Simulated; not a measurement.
# Al4I2La4, LDA with spin-orbit coupling: a self-consistent calculation at fixed positions

Program: an electronic-structure code (development build), plane waves with its own PAW datasets. The cell is strained, with displaced atoms. It was generated, and needn't be a real material.

## Input

Lengths are in Å, energies in eV and positions fractional. Keys for the starting density, mixing and convergence are left out.

```yaml
crystal:
  lattice:
    - [4.505153, 0.089975, -0.023446]
    - [-2.174656, 3.755331, -0.056847]
    - [-0.094414, -0.318845, 16.648381]
  atoms:
    - { symbol: Al, position: [0.658529, 0.339902, 0.009515] }
    - { symbol: Al, position: [0.317851, 0.662586, 0.508329] }
    - { symbol: Al, position: [0.69059, 0.349329, 0.493931] }
    - { symbol: Al, position: [0.327051, 0.647062, 0.995275] }
    - { symbol: I, position: [0.324114, 0.679118, 0.252699] }
    - { symbol: I, position: [0.693501, 0.31375, 0.749839] }
    - { symbol: La, position: [0.018181, 0.026142, 0.119534] }
    - { symbol: La, position: [0.016147, 0.997781, 0.618378] }
    - { symbol: La, position: [0.001265, 0.986105, 0.379825] }
    - { symbol: La, position: [0.991837, 0.983261, 0.878874] }
kpoints:
  mp_grid: { grid: [5, 5, 1], shift: [0.0, 0.5, 0.5] }
magnetization:
  noncollinear: true
  spin_orbit: true
scf:
  occupations: { method: fermi_dirac }
hamiltonian:
  pseudopotentials: { kind: paw_fr }
  xc: lda
basis:
  ecutwfc: 420
```

## Result

- Free energy: -41101.7587 eV per cell, -4110.1759 eV per atom (its zero depends on the PAW datasets)
- Energy extrapolated to zero smearing: -41101.6672 eV per cell
- Valence electrons: 90
- k-points at the start of the run: 13
- Spin: spinor wavefunctions, with every site's spin moment under 0.01 μB

Electrons near each atom are the smooth valence density's integral over a sphere (radii in Å: Al 1.40, I 1.40, La 1.40). The spheres may overlap, only waves up to 11 Å⁻¹ are summed, and the values aren't ionic charges.

| Atom | Electrons |
|---|---|
| Al 1 | 2.24 |
| Al 2 | 2.25 |
| Al 3 | 2.24 |
| Al 4 | 2.24 |
| I 5 | 15.16 |
| I 6 | 15.15 |
| La 7 | 8.24 |
| La 8 | 8.24 |
| La 9 | 8.24 |
| La 10 | 8.22 |

Long-wave Fourier components of the smooth valence density, as the integral over the cell of the density times exp(-iG·r), in electrons:

| h k l | d, Å | Re | Im |
|---|---|---|---|
| 0 0 1 | 16.639 | -0.40 | -0.05 |
| 0 0 2 | 8.320 | -18.8 | 0.30 |
| 0 0 3 | 5.546 | 0.53 | -0.10 |
| 0 0 4 | 4.160 | 5.79 | -1.59 |
| 1 0 0 | 3.943 | 11.3 | -0.51 |
| 1 0 -1 | 3.860 | 22.0 | -0.96 |
| 1 0 1 | 3.813 | -22.4 | 1.51 |
| 1 -1 0 | 3.806 | 3.96 | 0.04 |
| 0 1 0 | 3.796 | 9.77 | 0.01 |
| 0 1 -1 | 3.731 | -20.8 | -1.45 |
| 1 -1 1 | 3.719 | 18.1 | -0.67 |
| 1 -1 -1 | 3.702 | -17.2 | 2.07 |
| 0 1 1 | 3.672 | 20.4 | -0.37 |
| 1 0 -2 | 3.602 | 9.90 | -0.60 |

This state isn't known to be the ground state.
